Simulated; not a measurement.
# Tm2SO2, r2SCAN with spin-orbit coupling: a self-consistent calculation at fixed positions

Program: an electronic-structure code (development build), plane waves with its own PAW datasets. The cell is strained, with displaced atoms. It was generated, and needn't be a real material.

## Input

Lengths are in Å, energies in eV and positions fractional. Keys for the starting density, mixing and convergence are left out.

```yaml
crystal:
  lattice:
    - [1.895924, 3.192367, -0.119851]
    - [-1.838495, 3.15921, -0.036643]
    - [-0.145008, -0.157458, 6.665377]
  atoms:
    - { symbol: Tm, position: [0.32019, 0.351544, 0.279571], spin: 2, spin_axis: [-0.02174, -0.02361, 0.99948] }
    - { symbol: Tm, position: [0.674413, 0.668113, 0.712049], spin: -2, spin_axis: [-0.02174, -0.02361, 0.99948] }
    - { symbol: S, position: [0.014441, 0.002131, 0.003145] }
    - { symbol: O, position: [0.331111, 0.33992, 0.642536] }
    - { symbol: O, position: [0.658798, 0.662921, 0.377691] }
kpoints:
  mp_grid: { grid: [6, 6, 3], shift: [0.0, 0.0, 0.5] }
magnetization:
  noncollinear: true
  spin_orbit: true
scf:
  occupations: { method: fermi_dirac }
hamiltonian:
  pseudopotentials: { kind: paw_fr }
  xc: r2scan
basis:
  ecutwfc: 500
```

## Result

- Free energy: -27853.8789 eV per cell, -5570.7758 eV per atom (its zero depends on the PAW datasets)
- Energy extrapolated to zero smearing: -27853.8722 eV per cell
- Valence electrons: 64
- k-points at the start of the run: 108
- Spin: spinor wavefunctions
- Total spin moment of the cell: about (0.0, 0.0, 0.0) μB

Electrons near each atom are the smooth valence density's integral over a sphere (radii in Å: Tm 1.40, S 1.32, O 0.95). The spheres may overlap, only waves up to 11 Å⁻¹ are summed, and the values aren't ionic charges. The spin moments are the program's own, under a smooth weight round each atom that overlaps its neighbours', so an atom can show some of a neighbour's spin and they needn't add up to the total.

| Atom | Electrons | Spin moment (x, y, z), μB |
|---|---|---|
| Tm 1 | 20.85 | -0.04, -0.05, 1.82 |
| Tm 2 | 20.93 | 0.04, 0.05, -1.85 |
| S 3 | 5.48 | 0.00, 0.00, 0.01 |
| O 4 | 5.80 | 0.00, 0.00, -0.06 |
| O 5 | 5.80 | 0.00, 0.00, 0.04 |

Long-wave Fourier components of the smooth valence density, as its integral over the cell times exp(-iG·r), in electrons:

| h k l | d, Å | Re | Im |
|---|---|---|---|
| 0 0 1 | 6.655 | -11.2 | 0.17 |
| 0 0 2 | 3.327 | -27.8 | -1.62 |
| 1 0 0 | 3.240 | -16.4 | -0.70 |
| 0 1 0 | 3.194 | -19.7 | 1.08 |
| 1 1 0 | 3.173 | -17.9 | 0.32 |
| 1 0 -1 | 2.987 | 30.4 | -0.71 |
| 1 1 -1 | 2.918 | -11.1 | 2.14 |
| 0 1 1 | 2.894 | -10.2 | 0.03 |
| 0 1 -1 | 2.865 | 28.4 | -2.60 |
| 1 0 1 | 2.844 | -12.5 | -1.59 |
| 1 1 1 | 2.812 | 27.7 | -0.71 |
| 1 0 -2 | 2.397 | 9.30 | 1.00 |
| 1 1 -2 | 2.353 | 16.9 | -3.16 |
| 0 1 2 | 2.319 | 17.7 | 0.51 |

This state isn't known to be the ground state. An open f shell has many self-consistent states, and a run often ends in a higher one.
